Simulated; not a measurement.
# NaGe2Al2, r2SCAN: a self-consistent calculation at fixed positions

Program: an electronic-structure code (development build), plane waves with its own PAW datasets. The cell is a crystal's, with a point defect. It was generated, and needn't be a real material.

## Input

Lengths are in Å, energies in eV and positions fractional. Keys for the starting density, mixing and convergence are left out.

```yaml
crystal:
  lattice:
    - [4.029693, 0.032566, 0.025088]
    - [0.032566, 4.112842, 0.02851]
    - [0.044748, 0.050851, 7.203418]
  atoms:
    - { symbol: Na, position: [0.269016, 0.236426, 0.673895] }
    - { symbol: Ge, position: [0.178283, 0.312672, 0.192683] }
    - { symbol: Ge, position: [0.694375, 0.725906, 0.775474] }
    - { symbol: Al, position: [0.772116, 0.244762, 0.960505] }
    - { symbol: Al, position: [0.296423, 0.757416, 0.0058] }
kpoints:
  mp_grid: { grid: [5, 5, 3], shift: [0.5, 0.0, 0.0] }
magnetization:
  spin_polarized: false
scf:
  occupations: { method: fermi_dirac }
  lower_state_search: "off"
hamiltonian:
  pseudopotentials: { kind: paw }
  xc: r2scan
basis:
  ecutwfc: 500
```

## Result

- Free energy: -11174.0035 eV per cell, -2234.8007 eV per atom (its zero depends on the PAW datasets)
- Energy extrapolated to zero smearing: -11173.9669 eV per cell
- Valence electrons: 43
- k-points at the start of the run: 38
- Spin: not polarised

Electrons near each atom are the smooth valence density's integral over a sphere (radii in Å: Na 1.40, Ge 1.40, Al 1.40). The spheres may overlap, only waves up to 11 Å⁻¹ are summed, and the values aren't ionic charges.

| Atom | Electrons |
|---|---|
| Na 1 | 8.35 |
| Ge 2 | 13.02 |
| Ge 3 | 13.22 |
| Al 4 | 2.31 |
| Al 5 | 2.33 |

Long-wave Fourier components of the smooth valence density, as its integral over the cell times exp(-iG·r), in electrons:

| h k l | d, Å | Re | Im |
|---|---|---|---|
| 0 0 1 | 7.202 | 7.23 | 8.51 |
| 0 1 0 | 4.112 | -5.31 | -6.57 |
| 1 0 0 | 4.029 | -0.04 | -6.76 |
| 0 0 2 | 3.601 | -20.6 | -8.99 |
| 0 1 1 | 3.593 | -15.1 | 4.19 |
| 0 1 -1 | 3.550 | 11.1 | -1.34 |
| 1 0 1 | 3.535 | -11.5 | -7.26 |
| 1 0 -1 | 3.498 | 14.0 | 9.99 |
| 1 1 0 | 2.901 | -23.6 | -5.09 |
| 1 -1 0 | 2.855 | 21.2 | 7.79 |
| 0 1 2 | 2.728 | -9.93 | 2.90 |
| 1 1 1 | 2.708 | 2.65 | -6.11 |
| 1 0 2 | 2.701 | -13.0 | -1.43 |
| 0 1 -2 | 2.691 | 17.0 | -0.04 |

This state isn't known to be the ground state.
